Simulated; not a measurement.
# Hg2PdCl4, PBE: a self-consistent calculation at fixed positions

Program: an electronic-structure code (development build), plane waves with its own PAW datasets. The cell is a known structure type with other elements put in, then strained and with its atoms displaced. It was generated, and needn't be a real material.

## Input

Lengths are in Å, energies in eV and positions fractional. Keys for the starting density, mixing and convergence are left out.

```yaml
crystal:
  lattice:
    - [6.859558, 0.037752, -0.080888]
    - [0.037752, 6.739898, -0.147309]
    - [-0.051039, -0.092948, 4.401956]
  atoms:
    - { symbol: Hg, position: [0.995364, 0.504251, 0.495098] }
    - { symbol: Hg, position: [0.505423, 0.002246, 0.506935] }
    - { symbol: Pd, position: [0.986037, 0.017131, 0.025664] }
    - { symbol: Cl, position: [0.211328, 0.215762, 0.999152] }
    - { symbol: Cl, position: [0.779481, 0.230244, 0.011986] }
    - { symbol: Cl, position: [0.783445, 0.757366, 0.024132] }
    - { symbol: Cl, position: [0.227407, 0.777506, 0.026286] }
kpoints:
  mp_grid: { grid: [3, 3, 4], shift: [0.5, 0.5, 0.5] }
magnetization:
  spin_polarized: false
scf:
  occupations: { method: fermi_dirac, width: 0.063 }
  lower_state_search: "off"
hamiltonian:
  pseudopotentials: { kind: paw }
  xc: pbe
basis:
  ecutwfc: 420
```

## Result

- Free energy: -38918.5180 eV per cell, -5559.7883 eV per atom (its zero depends on the PAW datasets)
- Energy extrapolated to zero smearing: -38918.4837 eV per cell
- Valence electrons: 86
- k-points at the start of the run: 18
- Spin: not polarised

Electrons near each atom are the smooth valence density's integral over a sphere (radii in Å: Hg 1.40, Pd 1.40, Cl 1.28). The spheres may overlap, only waves up to 11 Å⁻¹ are summed, and the values aren't ionic charges.

| Atom | Electrons |
|---|---|
| Hg 1 | 18.33 |
| Hg 2 | 18.37 |
| Pd 3 | 18.06 |
| Cl 4 | 6.38 |
| Cl 5 | 6.46 |
| Cl 6 | 6.22 |
| Cl 7 | 6.19 |

Long-wave Fourier components of the smooth valence density, as its integral over the cell times exp(-iG·r), in electrons:

| h k l | d, Å | Re | Im |
|---|---|---|---|
| 1 0 0 | 6.858 | 21.0 | 2.54 |
| 0 1 0 | 6.735 | 19.6 | -1.39 |
| 1 1 0 | 4.830 | -17.2 | -1.06 |
| 1 -1 0 | 4.780 | -17.7 | 1.58 |
| 0 0 1 | 4.398 | 2.79 | -4.05 |
| 0 1 -1 | 3.757 | 14.7 | -0.34 |
| 1 0 -1 | 3.741 | 16.1 | 3.71 |
| 1 0 1 | 3.664 | 16.8 | -3.26 |
| 0 1 1 | 3.612 | 16.0 | -2.75 |
| 2 0 0 | 3.429 | 24.9 | 2.16 |
| 0 2 0 | 3.368 | 24.1 | -4.75 |
| 1 1 -1 | 3.331 | 39.7 | 0.56 |
| 1 -1 1 | 3.260 | 38.9 | 0.56 |
| 1 -1 -1 | 3.214 | 38.2 | 4.08 |

This state isn't known to be the ground state.
